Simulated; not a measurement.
# DyV2O8K3, r2SCAN: a self-consistent calculation at fixed positions

Program: an electronic-structure code (development build), plane waves with its own PAW datasets. The cell matches entry 4331325 of the Crystallography Open Database, at 1.000 times its volume per atom.

## Input

Lengths are in Å, energies in eV and positions fractional. Keys for the starting density, mixing and convergence are left out.

```yaml
crystal:
  lattice:
    - [5.9016, 0.0, 0.0]
    - [-2.9508, 5.11094, 0.0]
    - [0.0, 0.0, 7.6047]
  atoms:
    - { symbol: Dy, position: [0.0, 0.0, 0.5] }
    - { symbol: V, position: [0.6667, 0.3333, 0.748] }
    - { symbol: V, position: [0.3333, 0.6667, 0.252] }
    - { symbol: O, position: [0.6667, 0.3333, 0.96] }
    - { symbol: O, position: [0.3333, 0.6667, 0.04] }
    - { symbol: O, position: [0.349, 0.1744, 0.676] }
    - { symbol: O, position: [0.8256, 0.1746, 0.676] }
    - { symbol: O, position: [0.8254, 0.651, 0.676] }
    - { symbol: O, position: [0.1744, 0.349, 0.324] }
    - { symbol: O, position: [0.1746, 0.8256, 0.324] }
    - { symbol: O, position: [0.651, 0.8254, 0.324] }
    - { symbol: K, position: [0.6667, 0.3333, 0.2931] }
    - { symbol: K, position: [0.3333, 0.6667, 0.7069] }
    - { symbol: K, position: [0.0, 0.0, 0.0] }
kpoints:
  mp_grid: { grid: [4, 4, 3], shift: [0.0, 0.0, 0.0] }
magnetization:
  spin_polarized: false
scf:
  occupations: { method: gaussian, width: 0.0574 }
hamiltonian:
  pseudopotentials: { kind: paw }
  xc: r2scan
basis:
  ecutwfc: 500
```

## Result

- Free energy: -25640.8891 eV per cell, -1831.4921 eV per atom (its zero depends on the PAW datasets)
- Energy extrapolated to zero smearing: -25640.8626 eV per cell
- Valence electrons: 121
- k-points at the start of the run: 17
- Spin: not polarised

Electrons near each atom are the smooth valence density's integral over a sphere (radii in Å: Dy 1.40, V 1.40, O 0.95, K 1.40). The spheres may overlap, only waves up to 11 Å⁻¹ are summed, and the values aren't ionic charges.

| Atom | Electrons |
|---|---|
| Dy 1 | 17.98 |
| V 2 | 15.22 |
| V 3 | 15.22 |
| O 4 | 5.78 |
| O 5 | 5.78 |
| O 6 | 5.78 |
| O 7 | 5.78 |
| O 8 | 5.78 |
| O 9 | 5.78 |
| O 10 | 5.78 |
| O 11 | 5.78 |
| K 12 | 7.86 |
| K 13 | 7.86 |
| K 14 | 7.79 |

Long-wave Fourier components of the smooth valence density, as its integral over the cell times exp(-iG·r), in electrons:

| h k l | d, Å | Re | Im |
|---|---|---|---|
| 0 0 1 | 7.605 | -19.1 | 0.00 |
| 0 1 0 | 5.111 | 3.86 | 0.00 |
| 1 0 0 | 5.111 | 3.86 | 0.00 |
| 1 -1 0 | 5.111 | 3.83 | 0.00 |
| 0 1 1 | 4.242 | 4.17 | 0.00 |
| 0 1 -1 | 4.242 | -31.6 | 0.00 |
| 1 0 1 | 4.242 | -31.6 | 0.00 |
| 1 0 -1 | 4.242 | 4.17 | 0.00 |
| 1 -1 1 | 4.242 | 4.16 | 0.00 |
| 1 -1 -1 | 4.242 | -31.6 | 0.00 |
| 0 0 2 | 3.802 | -18.0 | 0.00 |
| 0 1 2 | 3.051 | 25.5 | 0.00 |
| 0 1 -2 | 3.051 | 23.6 | 0.00 |
| 1 0 2 | 3.051 | 23.6 | 0.00 |

This state isn't known to be the ground state.
